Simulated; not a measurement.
# Ni4Ge2O8, a composed functional: a self-consistent calculation at fixed positions

Program: an electronic-structure code (development build), plane waves with its own PAW datasets. The cell is a known structure type with other elements put in, at an estimated volume. It was generated, and needn't be a real material.

## Input

Lengths are in Å, energies in eV and positions fractional. Keys for the starting density, mixing and convergence are left out.

```yaml
crystal:
  lattice:
    - [0.0, 5.49836894, 0.0]
    - [5.49836894, 0.0, 0.0]
    - [2.74918497, 2.74918497, -4.61802032]
  atoms:
    - { symbol: Ni, position: [0.875, 0.625, 0.75] }
    - { symbol: Ni, position: [0.375, 0.625, 0.25] }
    - { symbol: Ni, position: [0.375, 0.625, 0.75] }
    - { symbol: Ni, position: [0.375, 0.125, 0.25] }
    - { symbol: Ge, position: [0.0, 0.0, 0.0] }
    - { symbol: Ge, position: [0.75, 0.25, 0.5] }
    - { symbol: O, position: [0.6, 0.359, 0.282] }
    - { symbol: O, position: [0.109, 0.368, 0.782] }
    - { symbol: O, position: [0.118, 0.359, 0.282] }
    - { symbol: O, position: [0.109, 0.85, 0.782] }
    - { symbol: O, position: [0.15, 0.891, 0.218] }
    - { symbol: O, position: [0.641, 0.4, 0.718] }
    - { symbol: O, position: [0.632, 0.891, 0.218] }
    - { symbol: O, position: [0.641, 0.882, 0.718] }
kpoints:
  mp_grid: { grid: [4, 4, 4], shift: [0.0, 0.0, 0.5] }
magnetization:
  spin_polarized: false
scf:
  occupations: { method: fermi_dirac, width: 0.0148 }
  lower_state_search: "off"
hamiltonian:
  pseudopotentials: { kind: paw }
  xc: { exchange: { rpbe: 0.37, slater: 0.63 }, correlation: vwn5 }
basis:
  ecutwfc: 420
```

## Result

- Free energy: -36266.7367 eV per cell, -2590.4812 eV per atom (its zero depends on the PAW datasets)
- Energy extrapolated to zero smearing: -36266.7330 eV per cell
- Valence electrons: 148
- k-points at the start of the run: 11
- Spin: not polarised

Electrons near each atom are the smooth valence density's integral over a sphere (radii in Å: Ni 1.38, Ge 1.40, O 0.95). The spheres may overlap, only waves up to 11 Å⁻¹ are summed, and the values aren't ionic charges.

| Atom | Electrons |
|---|---|
| Ni 1 | 18.26 |
| Ni 2 | 18.26 |
| Ni 3 | 18.26 |
| Ni 4 | 18.26 |
| Ge 5 | 15.17 |
| Ge 6 | 15.17 |
| O 7 | 5.78 |
| O 8 | 5.78 |
| O 9 | 5.78 |
| O 10 | 5.78 |
| O 11 | 5.78 |
| O 12 | 5.78 |
| O 13 | 5.78 |
| O 14 | 5.78 |

Long-wave Fourier components of the smooth valence density, as its integral over the cell times exp(-iG·r), in electrons:

| h k l | d, Å | Re | Im |
|---|---|---|---|
| 0 1 0 | 4.724 | -10.1 | 10.1 |
| 0 1 1 | 4.724 | -10.1 | -10.1 |
| 1 0 0 | 4.724 | -10.1 | -10.1 |
| 1 0 1 | 4.724 | -10.1 | 10.1 |
| 1 -1 1 | 2.974 | 18.4 | 0.00 |
| 1 -1 -1 | 2.974 | 18.4 | 0.00 |
| 1 1 0 | 2.974 | 18.4 | 0.00 |
| 1 1 2 | 2.974 | 18.4 | 0.00 |
| 0 2 1 | 2.749 | 18.2 | 0.00 |
| 2 0 1 | 2.749 | 18.2 | 0.00 |
| 0 1 2 | 2.686 | 31.0 | -31.0 |
| 1 0 2 | 2.686 | 31.0 | 31.0 |
| 0 1 -1 | 2.686 | 31.0 | 31.0 |
| 1 0 -1 | 2.686 | 31.0 | -31.0 |

This state isn't known to be the ground state.
